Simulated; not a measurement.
# Sb4Ti2, PBE0: a self-consistent calculation at fixed positions

Program: an electronic-structure code (development build), plane waves with its own PAW datasets. The cell is strained, with displaced atoms. It was generated, and needn't be a real material.

## Input

Lengths are in Å, energies in eV and positions fractional. Keys for the starting density, mixing and convergence are left out.

```yaml
crystal:
  lattice:
    - [-3.197831, 3.324207, 2.864517]
    - [3.254612, -3.351816, 2.96112]
    - [3.293065, 3.44705, -2.896122]
  atoms:
    - { symbol: Sb, position: [0.613494, 0.169688, 0.792901], spin: 0.0 }
    - { symbol: Sb, position: [0.193953, 0.356871, 0.567441], spin: 0.0 }
    - { symbol: Sb, position: [0.369967, 0.843017, 0.197987], spin: 0.0 }
    - { symbol: Sb, position: [0.881319, 0.675244, 0.520951], spin: 0.0 }
    - { symbol: Ti, position: [0.221299, 0.223622, 0.963841], spin: 1.0 }
    - { symbol: Ti, position: [0.701328, 0.731206, 0.992731], spin: 1.0 }
kpoints:
  mp_grid: { grid: [3, 3, 2], shift: [0, 0, 0] }
magnetization:
  spin_polarized: true
scf:
  occupations: { method: fermi_dirac }
hamiltonian:
  pseudopotentials: { kind: paw }
  xc: pbe0
basis:
  ecutwfc: 420
```

## Result

The hybrid ran on the mesh above. Its free energy and density were then corrected to a 4×4×4 mesh, by adding the change that a PBE run showed between the two meshes.

- Free energy: -30950.8194 eV per cell, -5158.4699 eV per atom (its zero depends on the PAW datasets)
- Valence electrons: 84
- k-points at the start of the run: 10
- Spin: collinear, with every site's spin moment under 0.01 μB

Electrons near each atom are the smooth valence density's integral over a sphere (radii in Å: Sb 1.40, Ti 1.40). The spheres may overlap, only waves up to 11 Å⁻¹ are summed, and the values aren't ionic charges.

| Atom | Electrons |
|---|---|
| Sb 1 | 13.23 |
| Sb 2 | 13.31 |
| Sb 3 | 13.23 |
| Sb 4 | 13.13 |
| Ti 5 | 11.05 |
| Ti 6 | 11.06 |

Long-wave Fourier components of the smooth valence density, as its integral over the cell times exp(-iG·r), in electrons:

| h k l | d, Å | Re | Im |
|---|---|---|---|
| 0 0 1 | 4.774 | 3.41 | 9.27 |
| 1 -1 0 | 4.639 | 5.58 | -1.38 |
| 0 1 -1 | 4.437 | -7.18 | 2.73 |
| 0 1 0 | 4.395 | -0.03 | 0.84 |
| 1 0 0 | 4.394 | -5.25 | -4.12 |
| 1 0 -1 | 4.309 | -7.80 | -0.70 |
| 1 -1 1 | 3.385 | 5.35 | 7.89 |
| 1 -1 -1 | 3.272 | 0.27 | -2.07 |
| 1 1 -1 | 2.912 | 20.8 | -4.80 |
| 1 0 1 | 2.697 | -19.8 | 2.37 |
| 0 1 -2 | 2.696 | -20.8 | -0.19 |
| 0 1 1 | 2.668 | 26.6 | -3.61 |
| 1 -2 1 | 2.666 | 28.6 | -2.79 |
| 1 0 -2 | 2.638 | 23.9 | 3.84 |

This state isn't known to be the ground state.
